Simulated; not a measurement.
# Hg8I4O4, BLYP: a self-consistent calculation at fixed positions

Program: an electronic-structure code (development build), plane waves with its own PAW datasets. The cell is a known structure type with other elements put in, at an estimated volume, with no exact symmetry. It was generated, and needn't be a real material.

## Input

Lengths are in Å, energies in eV and positions fractional. Keys for the starting density, mixing and convergence are left out.

```yaml
crystal:
  lattice:
    - [0.02050459, 6.98181886, 0.03448873]
    - [8.97427622, -3.4650576, -0.11069433]
    - [1.44630623, -0.02846681, -6.70271477]
  atoms:
    - { symbol: Hg, position: [0.768363, 0.817538, 0.788374] }
    - { symbol: Hg, position: [0.871094, 0.158691, 0.747311] }
    - { symbol: Hg, position: [0.245068, 0.159413, 0.218201] }
    - { symbol: Hg, position: [0.085394, 0.889737, 0.261328] }
    - { symbol: Hg, position: [0.313437, 0.488376, 0.784526] }
    - { symbol: Hg, position: [0.833124, 0.480754, 0.749163] }
    - { symbol: Hg, position: [0.625416, 0.508902, 0.165607] }
    - { symbol: Hg, position: [0.102848, 0.466848, 0.305376] }
    - { symbol: I, position: [0.503166, 0.244934, 0.634196] }
    - { symbol: I, position: [0.213065, 0.781855, 0.880143] }
    - { symbol: I, position: [0.56395, 0.768901, 0.353245] }
    - { symbol: I, position: [0.788945, 0.232964, 0.187897] }
    - { symbol: O, position: [0.678156, 0.595446, 0.824209] }
    - { symbol: O, position: [0.071461, 0.408894, 0.670961] }
    - { symbol: O, position: [0.323564, 0.378876, 0.159472] }
    - { symbol: O, position: [0.914511, 0.598876, 0.389056] }
kpoints:
  mp_grid: { grid: [3, 2, 3], shift: [0.5, 0.0, 0.5] }
magnetization:
  spin_polarized: false
scf:
  occupations: { method: fermi_dirac }
  lower_state_search: "off"
hamiltonian:
  pseudopotentials: { kind: paw }
  xc: blyp
basis:
  ecutwfc: 420
```

## Result

- Free energy: -143116.5461 eV per cell, -8944.7841 eV per atom (its zero depends on the PAW datasets)
- Energy extrapolated to zero smearing: -143116.5400 eV per cell
- Valence electrons: 252
- k-points at the start of the run: 10
- Spin: not polarised

Electrons near each atom are the smooth valence density's integral over a sphere (radii in Å: Hg 1.40, I 1.40, O 0.95). The spheres may overlap, only waves up to 11 Å⁻¹ are summed, and the values aren't ionic charges.

| Atom | Electrons |
|---|---|
| Hg 1 | 18.62 |
| Hg 2 | 18.49 |
| Hg 3 | 18.88 |
| Hg 4 | 18.58 |
| Hg 5 | 18.82 |
| Hg 6 | 18.81 |
| Hg 7 | 18.58 |
| Hg 8 | 18.48 |
| I 9 | 15.12 |
| I 10 | 15.07 |
| I 11 | 15.06 |
| I 12 | 15.12 |
| O 13 | 5.73 |
| O 14 | 5.75 |
| O 15 | 5.69 |
| O 16 | 5.43 |

Long-wave Fourier components of the smooth valence density, as the integral over the cell of the density times exp(-iG·r), in electrons:

| h k l | d, Å | Re | Im |
|---|---|---|---|
| 0 1 0 | 8.762 | -43.2 | -9.62 |
| 0 0 1 | 6.687 | 9.03 | 0.19 |
| 1 0 0 | 6.503 | 17.1 | 11.2 |
| 1 -1 0 | 6.468 | 13.7 | -3.01 |
| 0 1 1 | 5.993 | -6.52 | -5.76 |
| 1 -1 -1 | 4.876 | 27.5 | 6.30 |
| 1 0 1 | 4.842 | -30.2 | -4.29 |
| 0 1 -1 | 4.826 | 3.81 | 16.4 |
| 1 0 -1 | 4.501 | 28.8 | -0.92 |
| 1 1 0 | 4.497 | 6.36 | -6.04 |
| 1 -2 0 | 4.463 | 3.76 | -23.0 |
| 1 -1 1 | 4.452 | -7.87 | -17.6 |
| 0 2 0 | 4.381 | -3.93 | 13.9 |
| 0 2 1 | 4.104 | 4.75 | -3.09 |

This state isn't known to be the ground state.
